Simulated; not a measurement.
# BaTiO3, r2SCAN: a self-consistent calculation at fixed positions

Program: an electronic-structure code (development build), plane waves with its own PAW datasets. The cell is strained, with displaced atoms. It was generated, and needn't be a real material.

## Input

Lengths are in Å, energies in eV and positions fractional. Keys for the starting density, mixing and convergence are left out.

```yaml
crystal:
  lattice:
    - [4.079017, -0.023957, 0.009936]
    - [-0.013638, 4.063245, 0.017057]
    - [0.020194, 0.02723, 4.018558]
  atoms:
    - { symbol: Ba, position: [0.010357, 0.024878, 0.00764] }
    - { symbol: Ti, position: [0.488249, 0.454874, 0.486274] }
    - { symbol: O, position: [0.510727, 0.479123, 0.990001] }
    - { symbol: O, position: [0.030923, 0.513857, 0.529806] }
    - { symbol: O, position: [0.528984, 0.01006, 0.553165] }
kpoints:
  mp_grid: { grid: [5, 5, 5], shift: [0.0, 0.0, 0.0] }
magnetization:
  spin_polarized: false
scf:
  occupations: { method: fermi_dirac }
hamiltonian:
  pseudopotentials: { kind: paw }
  xc: r2scan
basis:
  ecutwfc: 500
```

## Result

- Free energy: -10183.3723 eV per cell, -2036.6745 eV per atom (its zero depends on the PAW datasets)
- Energy extrapolated to zero smearing: -10183.3723 eV per cell
- Valence electrons: 40
- k-points at the start of the run: 63
- Spin: not polarised

Electrons near each atom are the smooth valence density's integral over a sphere (radii in Å: Ba 1.40, Ti 1.40, O 0.95). The spheres may overlap, only waves up to 11 Å⁻¹ are summed, and the values aren't ionic charges.

| Atom | Electrons |
|---|---|
| Ba 1 | 7.42 |
| Ti 2 | 11.73 |
| O 3 | 5.73 |
| O 4 | 5.72 |
| O 5 | 5.74 |

Long-wave Fourier components of the smooth valence density, as its integral over the cell times exp(-iG·r), in electrons:

| h k l | d, Å | Re | Im |
|---|---|---|---|
| 1 0 0 | 4.079 | -8.54 | -0.73 |
| 0 1 0 | 4.063 | -8.23 | -3.85 |
| 0 0 1 | 4.018 | -8.12 | 2.02 |
| 1 -1 0 | 2.892 | 5.47 | -1.03 |
| 1 0 1 | 2.873 | 5.25 | 0.27 |
| 0 1 1 | 2.873 | 5.35 | 1.55 |
| 1 1 0 | 2.865 | 5.40 | 4.37 |
| 1 0 -1 | 2.852 | 5.53 | 1.16 |
| 0 1 -1 | 2.841 | 5.51 | 0.01 |
| 1 -1 -1 | 2.350 | 7.31 | 2.08 |
| 1 1 1 | 2.347 | 6.72 | -6.27 |
| 1 -1 1 | 2.345 | 6.75 | -2.42 |
| 1 1 -1 | 2.319 | 7.26 | -1.89 |
| 2 0 0 | 2.039 | 14.8 | -2.17 |

This state isn't known to be the ground state.
